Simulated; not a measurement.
# La4Ni4Mg8, r2SCAN: a self-consistent calculation at fixed positions

Program: an electronic-structure code (development build), plane waves with its own PAW datasets. The cell is a slab in vacuum. It was generated, and needn't be a real material.

## Input

Lengths are in Å, energies in eV and positions fractional. Keys for the starting density, mixing and convergence are left out.

```yaml
crystal:
  lattice:
    - [9.408962, 0.0, 0.0]
    - [0.970824, 5.503909, 0.0]
    - [0.0, 0.0, 17.53454]
  atoms:
    - { symbol: La, position: [0.694701, 0.053049, 0.051045] }
    - { symbol: La, position: [0.530709, 0.822777, 0.266008] }
    - { symbol: La, position: [0.144215, 0.685039, 0.139837] }
    - { symbol: La, position: [0.94779, 0.508445, 0.337416] }
    - { symbol: Ni, position: [0.393465, 0.04615, 0.404641] }
    - { symbol: Ni, position: [0.555335, 0.312654, 0.222611] }
    - { symbol: Ni, position: [0.069649, 0.223495, 0.185179] }
    - { symbol: Ni, position: [0.889928, 0.999298, 0.402069] }
    - { symbol: Mg, position: [0.809743, 0.47247, 0.152957] }
    - { symbol: Mg, position: [0.640816, 0.249454, 0.364899] }
    - { symbol: Mg, position: [0.326157, 0.1897, 0.135782] }
    - { symbol: Mg, position: [0.155241, 0.950425, 0.329295] }
    - { symbol: Mg, position: [0.023312, 0.23183, 0.042637] }
    - { symbol: Mg, position: [0.834934, 0.053341, 0.24837] }
    - { symbol: Mg, position: [0.499397, 0.622208, 0.089575] }
    - { symbol: Mg, position: [0.316488, 0.374874, 0.277692] }
kpoints:
  mp_grid: { grid: [2, 3, 1], shift: [0.0, 0.0, 0.0] }
magnetization:
  spin_polarized: false
scf:
  occupations: { method: methfessel_paxton, width: 0.0822 }
  lower_state_search: "off"
hamiltonian:
  pseudopotentials: { kind: paw }
  xc: r2scan
basis:
  ecutwfc: 500
```

## Result

- Free energy: -63844.7144 eV per cell, -3990.2947 eV per atom (its zero depends on the PAW datasets)
- Energy extrapolated to zero smearing: -63844.7130 eV per cell
- Valence electrons: 196
- k-points at the start of the run: 4
- Spin: not polarised

Electrons near each atom are the smooth valence density's integral over a sphere (radii in Å: La 1.40, Ni 1.38, Mg 1.40). The spheres may overlap, only waves up to 11 Å⁻¹ are summed, and the values aren't ionic charges.

| Atom | Electrons |
|---|---|
| La 1 | 8.11 |
| La 2 | 8.21 |
| La 3 | 8.20 |
| La 4 | 8.15 |
| Ni 5 | 17.20 |
| Ni 6 | 17.55 |
| Ni 7 | 17.58 |
| Ni 8 | 17.32 |
| Mg 9 | 8.96 |
| Mg 10 | 8.93 |
| Mg 11 | 9.02 |
| Mg 12 | 8.86 |
| Mg 13 | 8.88 |
| Mg 14 | 8.98 |
| Mg 15 | 8.87 |
| Mg 16 | 9.02 |

Long-wave Fourier components of the smooth valence density, as the integral over the cell of the density times exp(-iG·r), in electrons:

| h k l | d, Å | Re | Im |
|---|---|---|---|
| 0 0 1 | 17.535 | 8.14 | -145 |
| 1 0 0 | 9.266 | 0.74 | 3.13 |
| 0 0 2 | 8.767 | -41.2 | -2.10 |
| 1 0 1 | 8.192 | 2.72 | 0.04 |
| 1 0 -1 | 8.192 | 3.38 | -3.13 |
| 1 0 2 | 6.368 | -1.27 | 2.18 |
| 1 0 -2 | 6.368 | 11.6 | 6.10 |
| 0 0 3 | 5.845 | 1.67 | -25.5 |
| 0 1 0 | 5.504 | 28.3 | -51.5 |
| 0 1 1 | 5.251 | -68.3 | -21.2 |
| 0 1 -1 | 5.251 | 12.1 | 5.49 |
| 1 1 0 | 5.140 | 8.43 | -1.79 |
| 1 0 3 | 4.944 | -0.71 | 1.24 |
| 1 0 -3 | 4.944 | -0.89 | 14.6 |

This state isn't known to be the ground state. Spin polarisation was switched off, and a magnetic state may lie much lower.
